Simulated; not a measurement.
# NbRh3Cl, r2SCAN: a self-consistent calculation at fixed positions

Program: an electronic-structure code (development build), plane waves with its own PAW datasets. The cell is a known structure type with other elements put in, at an estimated volume. It was generated, and needn't be a real material.

## Input

Lengths are in Å, energies in eV and positions fractional. Keys for the starting density, mixing and convergence are left out.

```yaml
crystal:
  lattice:
    - [4.388411, 0.0, 0.0]
    - [0.0, 4.388411, 0.0]
    - [0.0, 0.0, 4.388411]
  atoms:
    - { symbol: Nb, position: [0.0, 0.0, 0.0] }
    - { symbol: Rh, position: [0.0, 0.5, 0.5] }
    - { symbol: Rh, position: [0.5, 0.0, 0.5] }
    - { symbol: Rh, position: [0.5, 0.5, 0.0] }
    - { symbol: Cl, position: [0.5, 0.5, 0.5] }
kpoints:
  mp_grid: { grid: [4, 4, 4], shift: [0.0, 0.0, 0.0] }
magnetization:
  spin_polarized: false
scf:
  occupations: { method: fermi_dirac }
  lower_state_search: "off"
hamiltonian:
  pseudopotentials: { kind: paw }
  xc: r2scan
basis:
  ecutwfc: 500
```

## Result

- Free energy: -24889.3675 eV per cell, -4977.8735 eV per atom (its zero depends on the PAW datasets)
- Energy extrapolated to zero smearing: -24889.2594 eV per cell
- Valence electrons: 71
- k-points at the start of the run: 10
- Spin: not polarised

Electrons near each atom are the smooth valence density's integral over a sphere (radii in Å: Nb 1.40, Rh 1.40, Cl 1.28). The spheres may overlap, only waves up to 11 Å⁻¹ are summed, and the values aren't ionic charges.

| Atom | Electrons |
|---|---|
| Nb 1 | 10.82 |
| Rh 2 | 16.47 |
| Rh 3 | 16.47 |
| Rh 4 | 16.47 |
| Cl 5 | 7.27 |

Long-wave Fourier components of the smooth valence density, as its integral over the cell times exp(-iG·r), in electrons:

| h k l | d, Å | Re | Im |
|---|---|---|---|
| 0 0 1 | 4.388 | -9.21 | 0.00 |
| 0 1 0 | 4.388 | -9.21 | 0.00 |
| 1 0 0 | 4.388 | -9.21 | 0.00 |
| 0 1 1 | 3.103 | -0.69 | 0.00 |
| 0 1 -1 | 3.103 | -0.69 | 0.00 |
| 1 0 1 | 3.103 | -0.69 | 0.00 |
| 1 0 -1 | 3.103 | -0.69 | 0.00 |
| 1 1 0 | 3.103 | -0.69 | 0.00 |
| 1 -1 0 | 3.103 | -0.69 | 0.00 |
| 1 1 1 | 2.534 | 30.2 | 0.00 |
| 1 1 -1 | 2.534 | 30.2 | 0.00 |
| 1 -1 1 | 2.534 | 30.2 | 0.00 |
| 1 -1 -1 | 2.534 | 30.2 | 0.00 |
| 0 0 2 | 2.194 | 29.2 | 0.00 |

This state isn't known to be the ground state.
